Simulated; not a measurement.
# K2Sb2Mn2, r2SCAN +U: a self-consistent calculation at fixed positions

Program: an electronic-structure code (development build), plane waves with its own PAW datasets. The cell is a slab in vacuum. It was generated, and needn't be a real material.

## Input

Lengths are in Å, energies in eV and positions fractional. Keys for the starting density, mixing and convergence are left out.

```yaml
crystal:
  lattice:
    - [4.74714, 0.0, 0.0]
    - [0.012064, -8.220784, 0.0]
    - [0.0, 0.0, 19.3908067]
  atoms:
    - { symbol: K, position: [0.00086, 0.658934, 0.44020407] }
    - { symbol: K, position: [0.497194, 0.340374, 0.56164794] }
    - { symbol: Sb, position: [0.001278, 0.191448, 0.43835206] }
    - { symbol: Sb, position: [0.499709, 0.801263, 0.56151176] }
    - { symbol: Mn, position: [0.97797, 0.992152, 0.55783728], spin: 4.5 }
    - { symbol: Mn, position: [0.503764, 0.996706, 0.43875227], spin: -4.5 }
kpoints:
  mp_grid: { grid: [4, 3, 1], shift: [0.0, 0.5, 0.0] }
magnetization:
  spin_polarized: true
scf:
  occupations: { method: fermi_dirac }
hamiltonian:
  pseudopotentials: { kind: paw }
  xc: r2scan
  hubbard:
    projectors: all-electron-ortho-atomic
    sites: [{ species: Mn, l: d, u_eff: 3.45 }]
efield:
  axis: 3
  dipole_correction: true
basis:
  ecutwfc: 500
```

## Result

- Free energy: -23890.5356 eV per cell, -3981.7559 eV per atom (its zero depends on the PAW datasets)
- Energy extrapolated to zero smearing: -23890.5319 eV per cell
- Valence electrons: 78
- k-points at the start of the run: 7
- Spin: collinear
- Total spin moment of the cell: about 0.0 μB

Electrons near each atom are the smooth valence density's integral over a sphere (radii in Å: K 1.40, Sb 1.40, Mn 1.40). The spheres may overlap, only waves up to 11 Å⁻¹ are summed, and the values aren't ionic charges. The spin moments are the program's own, from other spheres that don't overlap.

| Atom | Electrons | Spin moment, μB |
|---|---|---|
| K 1 | 7.82 | -0.01 |
| K 2 | 7.82 | 0.01 |
| Sb 3 | 13.15 | 0.02 |
| Sb 4 | 13.16 | -0.01 |
| Mn 5 | 13.75 | 4.61 |
| Mn 6 | 13.73 | -4.66 |

Long-wave Fourier components of the smooth valence density, as its integral over the cell times exp(-iG·r), in electrons:

| h k l | d, Å | Re | Im |
|---|---|---|---|
| 0 0 1 | 19.391 | -71.4 | -0.21 |
| 0 0 2 | 9.695 | 53.4 | 0.33 |
| 0 1 0 | 8.221 | 29.0 | 1.19 |
| 0 1 1 | 7.569 | -31.9 | -1.67 |
| 0 1 -1 | 7.569 | -21.3 | -0.58 |
| 0 0 3 | 6.464 | -28.9 | -0.28 |
| 0 1 2 | 6.270 | 29.4 | 1.83 |
| 0 1 -2 | 6.270 | 11.0 | 0.06 |
| 0 1 3 | 5.081 | -22.3 | -1.58 |
| 0 1 -3 | 5.081 | -0.33 | 0.21 |
| 0 0 4 | 4.848 | 3.34 | 0.06 |
| 1 0 0 | 4.747 | -0.12 | 1.76 |
| 1 0 1 | 4.611 | -0.50 | -6.57 |
| 1 0 -1 | 4.611 | 0.48 | 3.31 |

This state isn't known to be the ground state.
